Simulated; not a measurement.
# Rb2Os3B5, r2SCAN: a self-consistent calculation at fixed positions

Program: an electronic-structure code (development build), plane waves with its own PAW datasets. The cell is a known structure type with other elements put in, then strained and with its atoms displaced. It was generated, and needn't be a real material.

## Input

Lengths are in Å, energies in eV and positions fractional. Keys for the starting density, mixing and convergence are left out.

```yaml
crystal:
  lattice:
    - [-0.035491, 4.192563, 0.035642]
    - [0.700328, -2.055413, 5.321322]
    - [6.906418, -2.154081, -0.004747]
  atoms:
    - { symbol: Rb, position: [0.02543, 0.435238, 0.23017] }
    - { symbol: Rb, position: [0.40581, 0.575086, 0.735836] }
    - { symbol: Os, position: [0.87041, 0.870458, 0.420659] }
    - { symbol: Os, position: [0.562586, 0.098009, 0.612906] }
    - { symbol: B, position: [0.50015, 0.096868, 0.87171] }
    - { symbol: B, position: [0.539545, 0.969411, 0.119849] }
    - { symbol: Os, position: [0.974469, 0.987302, 0.986993] }
    - { symbol: B, position: [0.747777, 0.491536, 0.496427] }
    - { symbol: B, position: [0.397375, 0.003828, 0.305289] }
    - { symbol: B, position: [0.117686, 0.040789, 0.706348] }
kpoints:
  mp_grid: { grid: [5, 4, 3], shift: [0.5, 0.5, 0.5] }
magnetization:
  spin_polarized: false
scf:
  occupations: { method: fermi_dirac, width: 0.102 }
  lower_state_search: "off"
hamiltonian:
  pseudopotentials: { kind: paw }
  xc: r2scan
basis:
  ecutwfc: 500
```

## Result

- Free energy: -41527.5944 eV per cell, -4152.7594 eV per atom (its zero depends on the PAW datasets)
- Energy extrapolated to zero smearing: -41527.5329 eV per cell
- Valence electrons: 81
- k-points at the start of the run: 30
- Spin: not polarised

Electrons near each atom are the smooth valence density's integral over a sphere (radii in Å: Rb 1.40, Os 1.40, B 1.15). The spheres may overlap, only waves up to 11 Å⁻¹ are summed, and the values aren't ionic charges.

| Atom | Electrons |
|---|---|
| Rb 1 | 7.61 |
| Rb 2 | 7.67 |
| Os 3 | 15.04 |
| Os 4 | 15.32 |
| B 5 | 3.48 |
| B 6 | 3.13 |
| Os 7 | 14.97 |
| B 8 | 2.78 |
| B 9 | 2.96 |
| B 10 | 3.26 |

Long-wave Fourier components of the smooth valence density, as its integral over the cell times exp(-iG·r), in electrons:

| h k l | d, Å | Re | Im |
|---|---|---|---|
| 0 0 1 | 6.830 | -9.35 | 3.75 |
| 0 1 0 | 5.337 | 27.2 | 1.81 |
| 0 1 1 | 4.496 | 5.91 | 1.22 |
| 0 1 -1 | 3.965 | -4.53 | -5.47 |
| 1 0 0 | 3.802 | 5.49 | 10.2 |
| 1 -1 -1 | 3.796 | 5.82 | 6.45 |
| 1 0 -1 | 3.743 | 7.15 | 7.26 |
| 1 -1 0 | 3.670 | 6.36 | 1.86 |
| 0 0 2 | 3.415 | 6.74 | -1.64 |
| 0 1 2 | 3.061 | 7.41 | 4.56 |
| 1 -1 -2 | 3.051 | 13.2 | -22.9 |
| 1 0 1 | 3.018 | 11.9 | -20.9 |
| 1 0 -2 | 2.930 | 12.6 | -2.03 |
| 1 -1 1 | 2.863 | 5.97 | 2.10 |

This state isn't known to be the ground state.
